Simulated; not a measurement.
# Sn2Cu4La4, r2SCAN: a self-consistent calculation at fixed positions

Program: an electronic-structure code (development build), plane waves with its own PAW datasets. The cell is a known structure type with other elements put in, then strained and with its atoms displaced. It was generated, and needn't be a real material.

## Input

Lengths are in Å, energies in eV and positions fractional. Keys for the starting density, mixing and convergence are left out.

```yaml
crystal:
  lattice:
    - [7.609458, -0.002436, -0.034322]
    - [-0.002436, 7.552725, -0.005859]
    - [-0.017587, -0.003002, 3.929787]
  atoms:
    - { symbol: Sn, position: [0.019504, 0.998055, 0.998899] }
    - { symbol: Sn, position: [0.506228, 0.501071, 0.954006] }
    - { symbol: Cu, position: [0.39875, 0.892871, 0.967143] }
    - { symbol: Cu, position: [0.138087, 0.378643, 0.95731] }
    - { symbol: Cu, position: [0.64747, 0.086424, 0.949591] }
    - { symbol: Cu, position: [0.861457, 0.62963, 0.999926] }
    - { symbol: La, position: [0.17608, 0.672223, 0.522323] }
    - { symbol: La, position: [0.339017, 0.200314, 0.507803] }
    - { symbol: La, position: [0.802284, 0.331707, 0.526876] }
    - { symbol: La, position: [0.67543, 0.823054, 0.494538] }
kpoints:
  mp_grid: { grid: [3, 3, 5], shift: [0.5, 0.5, 0.5] }
magnetization:
  spin_polarized: false
scf:
  occupations: { method: fermi_dirac }
  lower_state_search: "off"
hamiltonian:
  pseudopotentials: { kind: paw }
  xc: r2scan
basis:
  ecutwfc: 500
```

## Result

- Free energy: -63664.2623 eV per cell, -6366.4262 eV per atom (its zero depends on the PAW datasets)
- Energy extrapolated to zero smearing: -63664.1585 eV per cell
- Valence electrons: 148
- k-points at the start of the run: 23
- Spin: not polarised

Electrons near each atom are the smooth valence density's integral over a sphere (radii in Å: Sn 1.40, Cu 1.40, La 1.40). The spheres may overlap, only waves up to 11 Å⁻¹ are summed, and the values aren't ionic charges.

| Atom | Electrons |
|---|---|
| Sn 1 | 12.28 |
| Sn 2 | 12.40 |
| Cu 3 | 18.60 |
| Cu 4 | 18.60 |
| Cu 5 | 18.72 |
| Cu 6 | 18.59 |
| La 7 | 8.26 |
| La 8 | 8.31 |
| La 9 | 8.30 |
| La 10 | 8.34 |

Long-wave Fourier components of the smooth valence density, as its integral over the cell times exp(-iG·r), in electrons:

| h k l | d, Å | Re | Im |
|---|---|---|---|
| 1 0 0 | 7.609 | -4.12 | 3.60 |
| 0 1 0 | 7.553 | 2.20 | 2.45 |
| 1 -1 0 | 5.362 | -13.1 | 4.33 |
| 1 1 0 | 5.359 | -23.4 | 1.88 |
| 0 0 1 | 3.930 | 59.2 | 17.6 |
| 2 0 0 | 3.805 | 0.73 | -3.82 |
| 0 2 0 | 3.776 | 16.5 | 2.91 |
| 1 0 -1 | 3.504 | -1.25 | 6.84 |
| 0 1 -1 | 3.488 | 0.52 | 2.86 |
| 0 1 1 | 3.484 | 8.26 | 3.50 |
| 1 0 1 | 3.479 | 1.26 | -2.91 |
| 2 -1 0 | 3.399 | 29.2 | -7.38 |
| 2 1 0 | 3.397 | -20.1 | 3.15 |
| 1 -2 0 | 3.384 | -35.9 | 6.70 |

This state isn't known to be the ground state.
